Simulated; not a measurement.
# Sr4Sn2S8, r2SCAN: a self-consistent calculation at fixed positions

Program: an electronic-structure code (development build), plane waves with its own PAW datasets. The cell is strained, with displaced atoms. It was generated, and needn't be a real material.

## Input

Lengths are in Å, energies in eV and positions fractional. Keys for the starting density, mixing and convergence are left out.

```yaml
crystal:
  lattice:
    - [-10.087159, 0.062366, -0.060772]
    - [0.054287, -5.200465, 3.630045]
    - [-0.010167, 5.123782, 3.520883]
  atoms:
    - { symbol: Sr, position: [0.016029, 0.252684, 0.273565] }
    - { symbol: Sr, position: [0.516697, 0.218293, 0.189727] }
    - { symbol: Sr, position: [0.727671, 0.511964, 0.843148] }
    - { symbol: Sr, position: [0.244594, 0.875998, 0.513451] }
    - { symbol: Sn, position: [0.760491, 0.959418, 0.502231] }
    - { symbol: Sn, position: [0.264664, 0.462736, 0.920182] }
    - { symbol: S, position: [0.926693, 0.116855, 0.674993] }
    - { symbol: S, position: [0.049569, 0.653516, 0.087688] }
    - { symbol: S, position: [0.534782, 0.105954, 0.605693] }
    - { symbol: S, position: [0.469817, 0.621072, 0.10328] }
    - { symbol: S, position: [0.734579, 0.461712, 0.394458] }
    - { symbol: S, position: [0.243414, 0.379836, 0.531763] }
    - { symbol: S, position: [0.752701, 0.93203, 0.142741] }
    - { symbol: S, position: [0.237898, 0.090684, 0.94711] }
kpoints:
  mp_grid: { grid: [2, 3, 3], shift: [0.0, 0.0, 0.5] }
magnetization:
  spin_polarized: false
scf:
  occupations: { method: fermi_dirac }
  lower_state_search: "off"
hamiltonian:
  pseudopotentials: { kind: paw }
  xc: r2scan
basis:
  ecutwfc: 500
```

## Result

- Free energy: -33562.7806 eV per cell, -2397.3415 eV per atom (its zero depends on the PAW datasets)
- Energy extrapolated to zero smearing: -33562.7806 eV per cell
- Valence electrons: 116
- k-points at the start of the run: 10
- Spin: not polarised

Electrons near each atom are the smooth valence density's integral over a sphere (radii in Å: Sr 1.40, Sn 1.40, S 1.32). The spheres may overlap, only waves up to 11 Å⁻¹ are summed, and the values aren't ionic charges.

| Atom | Electrons |
|---|---|
| Sr 1 | 8.01 |
| Sr 2 | 8.07 |
| Sr 3 | 8.09 |
| Sr 4 | 8.04 |
| Sn 5 | 12.76 |
| Sn 6 | 12.40 |
| S 7 | 5.66 |
| S 8 | 5.24 |
| S 9 | 5.35 |
| S 10 | 5.36 |
| S 11 | 5.35 |
| S 12 | 5.48 |
| S 13 | 5.62 |
| S 14 | 5.47 |

Long-wave Fourier components of the smooth valence density, as the integral over the cell of the density times exp(-iG·r), in electrons:

| h k l | d, Å | Re | Im |
|---|---|---|---|
| 1 0 0 | 10.086 | -1.76 | 0.98 |
| 0 1 0 | 5.936 | 0.49 | -13.2 |
| 0 0 1 | 5.820 | -2.06 | -4.45 |
| 0 1 -1 | 5.161 | -22.4 | 3.96 |
| 1 -1 0 | 5.154 | 5.89 | 11.6 |
| 1 1 0 | 5.078 | -1.27 | 13.1 |
| 1 0 -1 | 5.047 | -8.70 | -13.6 |
| 2 0 0 | 5.043 | -25.0 | -3.04 |
| 1 0 1 | 5.035 | 1.40 | -13.6 |
| 1 -1 1 | 4.617 | 7.90 | -0.33 |
| 1 1 -1 | 4.572 | -4.55 | 0.84 |
| 2 -1 0 | 3.876 | 3.18 | 13.6 |
| 2 0 -1 | 3.817 | 11.5 | 16.3 |
| 2 1 0 | 3.812 | 1.58 | -8.49 |

This state isn't known to be the ground state.
